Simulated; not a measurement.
# O4Na2Mn2, r2SCAN +U: a self-consistent calculation at fixed positions

Program: an electronic-structure code (development build), plane waves with its own PAW datasets. The cell matches entry 1527537 of the Crystallography Open Database, at 1.020 times its volume per atom.

## Input

Lengths are in Å, energies in eV and positions fractional. Keys for the starting density, mixing and convergence are left out.

```yaml
crystal:
  lattice:
    - [2.8776183, 0.0, 0.0]
    - [0.0, 6.37927415, 0.0]
    - [0.0, 0.0, 4.81616075]
  atoms:
    - { symbol: O, position: [0.25, 0.172, 0.75], spin: 0.0 }
    - { symbol: O, position: [0.75, 0.828, 0.25], spin: 0.0 }
    - { symbol: Na, position: [0.25, 0.133, 0.25], spin: 0.0 }
    - { symbol: Na, position: [0.75, 0.867, 0.75], spin: 0.0 }
    - { symbol: O, position: [0.25, 0.582, 0.75], spin: 0.0 }
    - { symbol: O, position: [0.75, 0.418, 0.25], spin: 0.0 }
    - { symbol: Mn, position: [0.25, 0.6265, 0.25], spin: 4.5 }
    - { symbol: Mn, position: [0.75, 0.3735, 0.75], spin: -4.5 }
kpoints:
  mp_grid: { grid: [6, 3, 4], shift: [0.5, 0.5, 0.5] }
magnetization:
  spin_polarized: true
scf:
  occupations: { method: gaussian, width: 0.0203 }
hamiltonian:
  pseudopotentials: { kind: paw }
  xc: r2scan
  hubbard:
    projectors: all-electron-ortho-atomic
    sites: [{ species: Mn, l: d, u_eff: 2.68 }]
basis:
  ecutwfc: 500
```

## Result

- Free energy: -13063.3715 eV per cell, -1632.9214 eV per atom (its zero depends on the PAW datasets)
- Energy extrapolated to zero smearing: -13063.3715 eV per cell
- Valence electrons: 72
- k-points at the start of the run: 12
- Spin: collinear
- Total spin moment of the cell: about 0.0 μB

Electrons near each atom are the smooth valence density's integral over a sphere (radii in Å: O 0.95, Na 1.40, Mn 1.40). The spheres may overlap, only waves up to 11 Å⁻¹ are summed, and the values aren't ionic charges. The spin moments are the program's own, from other spheres that don't overlap.

| Atom | Electrons | Spin moment, μB |
|---|---|---|
| O 1 | 5.74 | 0.02 |
| O 2 | 5.74 | -0.02 |
| Na 3 | 8.49 | 0.00 |
| Na 4 | 8.49 | 0.00 |
| O 5 | 5.75 | 0.11 |
| O 6 | 5.75 | -0.11 |
| Mn 7 | 14.87 | 3.39 |
| Mn 8 | 14.87 | -3.39 |

Long-wave Fourier components of the smooth valence density, as its integral over the cell times exp(-iG·r), in electrons:

| h k l | d, Å | Re | Im |
|---|---|---|---|
| 0 1 0 | 6.379 | -12.4 | 0.00 |
| 0 1 1 | 3.844 | 9.68 | 0.00 |
| 0 1 -1 | 3.844 | -9.68 | 0.00 |
| 0 2 0 | 3.190 | -2.22 | 0.00 |
| 0 2 1 | 2.659 | -17.4 | 0.00 |
| 0 2 -1 | 2.659 | 17.4 | 0.00 |
| 1 1 0 | 2.623 | 0.80 | 0.00 |
| 1 -1 0 | 2.623 | -0.80 | 0.00 |
| 1 0 1 | 2.470 | -14.6 | 0.00 |
| 1 0 -1 | 2.470 | 14.6 | 0.00 |
| 0 0 2 | 2.408 | -44.8 | 0.00 |
| 1 1 1 | 2.304 | 1.17 | 0.00 |
| 1 1 -1 | 2.304 | -1.17 | 0.00 |
| 1 -1 1 | 2.304 | 1.17 | 0.00 |

This state isn't known to be the ground state.
